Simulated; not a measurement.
# Mn2Nb2Sb2, r2SCAN: a self-consistent calculation at fixed positions

Program: an electronic-structure code (development build), plane waves with its own PAW datasets. The cell is a known structure type with other elements put in, at an estimated volume. It was generated, and needn't be a real material.

## Input

Lengths are in Å, energies in eV and positions fractional. Keys for the starting density, mixing and convergence are left out.

```yaml
crystal:
  lattice:
    - [4.044888, 0.0, 0.0]
    - [0.0, 4.044888, 0.0]
    - [0.0, 0.0, 7.045408]
  atoms:
    - { symbol: Mn, position: [0.0, 0.5, 0.351] }
    - { symbol: Mn, position: [0.5, 0.0, 0.649] }
    - { symbol: Nb, position: [0.0, 0.0, 0.0] }
    - { symbol: Nb, position: [0.5, 0.5, 0.0] }
    - { symbol: Sb, position: [0.0, 0.5, 0.727] }
    - { symbol: Sb, position: [0.5, 0.0, 0.273] }
kpoints:
  mp_grid: { grid: [5, 5, 3], shift: [0.5, 0.5, 0.0] }
magnetization:
  spin_polarized: false
scf:
  occupations: { method: cold, width: 0.033 }
  lower_state_search: "off"
hamiltonian:
  pseudopotentials: { kind: paw }
  xc: r2scan
basis:
  ecutwfc: 500
```

## Result

- Free energy: -29929.9359 eV per cell, -4988.3226 eV per atom (its zero depends on the PAW datasets)
- Energy extrapolated to zero smearing: -29929.9363 eV per cell
- Valence electrons: 86
- k-points at the start of the run: 12
- Spin: not polarised

Electrons near each atom are the smooth valence density's integral over a sphere (radii in Å: Mn 1.40, Nb 1.40, Sb 1.40). The spheres may overlap, only waves up to 11 Å⁻¹ are summed, and the values aren't ionic charges.

| Atom | Electrons |
|---|---|
| Mn 1 | 14.18 |
| Mn 2 | 14.18 |
| Nb 3 | 11.46 |
| Nb 4 | 11.46 |
| Sb 5 | 13.39 |
| Sb 6 | 13.39 |

Long-wave Fourier components of the smooth valence density, as its integral over the cell times exp(-iG·r), in electrons:

| h k l | d, Å | Re | Im |
|---|---|---|---|
| 0 0 1 | 7.045 | 2.43 | 0.00 |
| 0 0 2 | 3.523 | -10.0 | 0.00 |
| 0 1 1 | 3.508 | 0.00 | -1.44 |
| 0 1 -1 | 3.508 | 0.00 | 1.44 |
| 1 0 1 | 3.508 | 0.00 | 1.44 |
| 1 0 -1 | 3.508 | 0.00 | -1.44 |
| 1 1 0 | 2.860 | -24.5 | 0.00 |
| 1 -1 0 | 2.860 | -24.5 | 0.00 |
| 0 1 2 | 2.656 | 0.00 | -13.7 |
| 0 1 -2 | 2.656 | 0.00 | 13.7 |
| 1 0 2 | 2.656 | 0.00 | 13.7 |
| 1 0 -2 | 2.656 | 0.00 | -13.7 |
| 1 1 1 | 2.650 | 25.1 | 0.00 |
| 1 1 -1 | 2.650 | 25.1 | 0.00 |

This state isn't known to be the ground state.
